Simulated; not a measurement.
# SeSr, a composed functional: a self-consistent calculation at fixed positions

Program: an electronic-structure code (development build), plane waves with its own PAW datasets. The cell is a known structure type with other elements put in, then strained and with its atoms displaced. It was generated, and needn't be a real material.

## Input

Lengths are in Å, energies in eV and positions fractional. Keys for the starting density, mixing and convergence are left out.

```yaml
crystal:
  lattice:
    - [-0.000173, 3.034435, 3.076158]
    - [3.053265, 0.053114, 3.022871]
    - [3.089059, 3.016942, 0.017321]
  atoms:
    - { symbol: Se, position: [0.557089, 0.505462, 0.532945] }
    - { symbol: Sr, position: [0.014308, 0.983242, 0.026969] }
kpoints:
  mp_grid: { grid: [5, 5, 5], shift: [0.5, 0.0, 0.5] }
magnetization:
  spin_polarized: false
scf:
  occupations: { method: fermi_dirac }
  lower_state_search: "off"
hamiltonian:
  pseudopotentials: { kind: paw }
  xc: { exchange: r2scan, correlation: pbesol }
basis:
  ecutwfc: 500
```

## Result

- Free energy: -9050.6879 eV per cell, -4525.3439 eV per atom (its zero depends on the PAW datasets)
- Energy extrapolated to zero smearing: -9050.6879 eV per cell
- Valence electrons: 26
- k-points at the start of the run: 63
- Spin: not polarised

Electrons near each atom are the smooth valence density's integral over a sphere (radii in Å: Se 1.40, Sr 1.40). The spheres may overlap, only waves up to 11 Å⁻¹ are summed, and the values aren't ionic charges.

| Atom | Electrons |
|---|---|
| Se 1 | 15.25 |
| Sr 2 | 8.08 |

Long-wave Fourier components of the smooth valence density, as the integral over the cell of the density times exp(-iG·r), in electrons:

| h k l | d, Å | Re | Im |
|---|---|---|---|
| 1 1 1 | 3.534 | -4.57 | 6.03 |
| 1 0 0 | 3.534 | -5.88 | 3.78 |
| 0 0 1 | 3.506 | -6.44 | 1.56 |
| 0 1 0 | 3.451 | -6.61 | 0.98 |
| 0 1 1 | 3.071 | 15.6 | -2.99 |
| 1 1 0 | 3.040 | 15.0 | -4.20 |
| 1 0 1 | 2.998 | 13.8 | -7.11 |
| 1 0 -1 | 2.174 | 11.1 | -1.05 |
| 2 1 1 | 2.160 | 7.46 | -7.50 |
| 1 1 2 | 2.158 | 8.37 | -6.90 |
| 1 2 1 | 2.148 | 9.41 | -5.05 |
| 1 -1 0 | 2.133 | 10.4 | -3.15 |
| 0 1 -1 | 2.110 | 10.5 | 2.11 |
| 0 1 2 | 1.854 | -4.55 | 2.64 |

This state isn't known to be the ground state.
